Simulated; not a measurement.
# DyN, B3LYP5: a self-consistent calculation at fixed positions

Program: an electronic-structure code (development build), plane waves with its own PAW datasets. The cell is a known structure type with other elements put in, at an estimated volume. It was generated, and needn't be a real material.

## Input

Lengths are in Å, energies in eV and positions fractional. Keys for the starting density, mixing and convergence are left out.

```yaml
crystal:
  lattice:
    - [0.0, 2.452017, 2.452017]
    - [2.452017, 0.0, 2.452017]
    - [2.452017, 2.452017, 0.0]
  atoms:
    - { symbol: Dy, position: [0.0, 0.0, 0.0] }
    - { symbol: "N", position: [0.5, 0.5, 0.5] }
kpoints:
  mp_grid: { grid: [4, 4, 4], shift: [0, 0, 0] }
magnetization:
  spin_polarized: false
scf:
  occupations: { method: gaussian, width: 0.014 }
hamiltonian:
  pseudopotentials: { kind: paw }
  xc: b3lyp5
basis:
  ecutwfc: 420
```

## Result

The hybrid ran on the mesh above. Its free energy and density were then corrected to a 6×6×6 mesh, by adding the change that a BLYP run showed between the two meshes.

- Free energy: -10992.9633 eV per cell, -5496.4817 eV per atom (its zero depends on the PAW datasets)
- Valence electrons: 25
- Spin: not polarised

Electrons near each atom are the smooth valence density's integral over a sphere (radii in Å: Dy 1.40, N 1.02). The spheres may overlap, only waves up to 11 Å⁻¹ are summed, and the values aren't ionic charges.

| Atom | Electrons |
|---|---|
| Dy 1 | 17.89 |
| N 2 | 4.87 |

Long-wave Fourier components of the smooth valence density, as its integral over the cell times exp(-iG·r), in electrons:

| h k l | d, Å | Re | Im |
|---|---|---|---|
| 0 0 1 | 2.831 | 8.69 | 0.00 |
| 0 1 0 | 2.831 | 8.69 | 0.00 |
| 1 0 0 | 2.831 | 8.65 | 0.00 |
| 1 1 1 | 2.831 | 8.66 | 0.00 |
| 0 1 1 | 2.452 | 13.6 | 0.00 |
| 1 0 1 | 2.452 | 13.6 | 0.00 |
| 1 1 0 | 2.452 | 13.6 | 0.00 |
| 0 1 -1 | 1.734 | 8.54 | 0.00 |
| 1 0 -1 | 1.734 | 8.45 | 0.00 |
| 1 1 2 | 1.734 | 8.46 | 0.00 |
| 1 2 1 | 1.734 | 8.47 | 0.00 |
| 1 -1 0 | 1.734 | 8.46 | 0.00 |
| 2 1 1 | 1.734 | 8.42 | 0.00 |
| 0 1 2 | 1.479 | 4.33 | 0.00 |

A later search on this cell and these settings reached a lower state, so the state above isn't the ground state.
